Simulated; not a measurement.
# Hg2Bi2Cl2O4, r2SCAN: a self-consistent calculation at fixed positions

Program: an electronic-structure code (development build), plane waves with its own PAW datasets. The cell is a known structure type with other elements put in, then strained and with its atoms displaced. It was generated, and needn't be a real material.

## Input

Lengths are in Å, energies in eV and positions fractional. Keys for the starting density, mixing and convergence are left out.

```yaml
crystal:
  lattice:
    - [-5.389928, 0.143581, -0.01748]
    - [0.142254, -5.502997, -0.072189]
    - [2.714262, 0.008653, 6.107617]
  atoms:
    - { symbol: Hg, position: [0.378208, 0.743167, 0.765483] }
    - { symbol: Hg, position: [0.612243, 0.251048, 0.220994] }
    - { symbol: Bi, position: [0.087292, 0.752209, 0.192909] }
    - { symbol: Bi, position: [0.936669, 0.253276, 0.820724] }
    - { symbol: Cl, position: [0.756446, 0.741818, 0.50724] }
    - { symbol: Cl, position: [0.24265, 0.251273, 0.480889] }
    - { symbol: O, position: [0.760859, 0.996361, 0.002567] }
    - { symbol: O, position: [0.22779, 0.490327, 0.986593] }
    - { symbol: O, position: [0.261475, 0.004488, 0.024311] }
    - { symbol: O, position: [0.728165, 0.507619, 0.98688] }
kpoints:
  mp_grid: { grid: [4, 4, 3], shift: [0.5, 0.5, 0.0] }
magnetization:
  spin_polarized: false
scf:
  occupations: { method: fermi_dirac, width: 0.0745 }
  lower_state_search: "off"
hamiltonian:
  pseudopotentials: { kind: paw }
  xc: r2scan
basis:
  ecutwfc: 500
```

## Result

- Free energy: -56916.8151 eV per cell, -5691.6815 eV per atom (its zero depends on the PAW datasets)
- Energy extrapolated to zero smearing: -56916.8150 eV per cell
- Valence electrons: 108
- k-points at the start of the run: 24
- Spin: not polarised

Electrons near each atom are the smooth valence density's integral over a sphere (radii in Å: Hg 1.40, Bi 1.40, Cl 1.28, O 0.95). The spheres may overlap, only waves up to 11 Å⁻¹ are summed, and the values aren't ionic charges.

| Atom | Electrons |
|---|---|
| Hg 1 | 18.31 |
| Hg 2 | 18.38 |
| Bi 3 | 12.70 |
| Bi 4 | 12.92 |
| Cl 5 | 6.17 |
| Cl 6 | 6.17 |
| O 7 | 5.63 |
| O 8 | 5.76 |
| O 9 | 5.67 |
| O 10 | 5.62 |

Long-wave Fourier components of the smooth valence density, as its integral over the cell times exp(-iG·r), in electrons:

| h k l | d, Å | Re | Im |
|---|---|---|---|
| 0 0 1 | 6.097 | 25.2 | -0.65 |
| 0 1 0 | 5.496 | -1.24 | -0.15 |
| 1 0 -1 | 4.939 | -6.78 | -0.24 |
| 1 0 0 | 4.912 | -3.94 | -2.15 |
| 0 1 -1 | 4.137 | 12.4 | 0.42 |
| 0 1 1 | 4.029 | -12.0 | -4.74 |
| 1 -1 0 | 3.774 | -17.9 | 0.21 |
| 1 -1 -1 | 3.744 | 23.7 | -0.20 |
| 1 1 -1 | 3.607 | -21.0 | 0.32 |
| 1 1 0 | 3.560 | 18.3 | -0.06 |
| 1 0 -2 | 3.256 | 9.23 | -0.68 |
| 1 0 1 | 3.233 | 11.8 | 1.31 |
| 0 0 2 | 3.049 | -10.4 | -0.60 |
| 1 -1 1 | 2.853 | -41.2 | 0.41 |

This state isn't known to be the ground state.
